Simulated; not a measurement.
# Cu4Si8, r2SCAN: a self-consistent calculation at fixed positions

Program: an electronic-structure code (development build), plane waves with its own PAW datasets. The cell is disordered. It was generated, and needn't be a real material.

## Input

Lengths are in Å, energies in eV and positions fractional. Keys for the starting density, mixing and convergence are left out.

```yaml
crystal:
  lattice:
    - [5.788669, -0.543505, -0.17427]
    - [-0.779394, 5.001366, 0.289509]
    - [0.491567, -0.833072, 5.860055]
  atoms:
    - { symbol: Cu, position: [0.625293, 0.311477, 0.198684] }
    - { symbol: Cu, position: [0.705437, 0.830796, 0.153292] }
    - { symbol: Cu, position: [0.969859, 0.541036, 0.927396] }
    - { symbol: Cu, position: [0.355261, 0.162994, 0.551537] }
    - { symbol: Si, position: [0.959188, 0.893096, 0.669447] }
    - { symbol: Si, position: [0.597382, 0.641991, 0.528481] }
    - { symbol: Si, position: [0.183549, 0.565581, 0.554892] }
    - { symbol: Si, position: [0.126151, 0.826296, 0.269416] }
    - { symbol: Si, position: [0.46767, 0.899079, 0.840043] }
    - { symbol: Si, position: [0.321367, 0.356705, 0.945921] }
    - { symbol: Si, position: [0.788332, 0.248159, 0.596738] }
    - { symbol: Si, position: [0.024266, 0.243958, 0.260016] }
kpoints:
  mp_grid: { grid: [3, 4, 3], shift: [0.5, 0.5, 0.5] }
magnetization:
  spin_polarized: false
scf:
  occupations: { method: gaussian, width: 0.0245 }
  lower_state_search: "off"
hamiltonian:
  pseudopotentials: { kind: paw }
  xc: r2scan
basis:
  ecutwfc: 500
```

## Result

- Free energy: -31631.5149 eV per cell, -2635.9596 eV per atom (its zero depends on the PAW datasets)
- Energy extrapolated to zero smearing: -31631.5142 eV per cell
- Valence electrons: 108
- k-points at the start of the run: 18
- Spin: not polarised

Electrons near each atom are the smooth valence density's integral over a sphere (radii in Å: Cu 1.40, Si 1.40). The spheres may overlap, only waves up to 11 Å⁻¹ are summed, and the values aren't ionic charges.

| Atom | Electrons |
|---|---|
| Cu 1 | 18.75 |
| Cu 2 | 18.66 |
| Cu 3 | 18.86 |
| Cu 4 | 19.00 |
| Si 5 | 3.66 |
| Si 6 | 3.76 |
| Si 7 | 3.94 |
| Si 8 | 3.56 |
| Si 9 | 3.42 |
| Si 10 | 3.33 |
| Si 11 | 3.70 |
| Si 12 | 3.75 |

Long-wave Fourier components of the smooth valence density, as its integral over the cell times exp(-iG·r), in electrons:

| h k l | d, Å | Re | Im |
|---|---|---|---|
| 0 0 1 | 5.907 | 9.15 | -14.5 |
| 1 0 0 | 5.631 | -7.73 | 15.7 |
| 0 1 0 | 4.897 | -5.92 | -9.82 |
| 1 -1 0 | 4.238 | -3.49 | -22.9 |
| 1 0 1 | 4.169 | 39.7 | 39.8 |
| 1 0 -1 | 3.989 | -9.52 | 9.42 |
| 0 1 -1 | 3.930 | -16.5 | 22.4 |
| 0 1 1 | 3.628 | -18.5 | 13.4 |
| 1 -1 1 | 3.626 | -10.4 | 0.82 |
| 1 1 0 | 3.318 | -29.1 | 12.1 |
| 1 -1 -1 | 3.286 | -14.7 | 16.3 |
| 0 0 2 | 2.953 | 3.70 | -20.5 |
| 1 1 -1 | 2.930 | -11.0 | 15.7 |
| 1 1 1 | 2.858 | 0.96 | -9.04 |

This state isn't known to be the ground state.
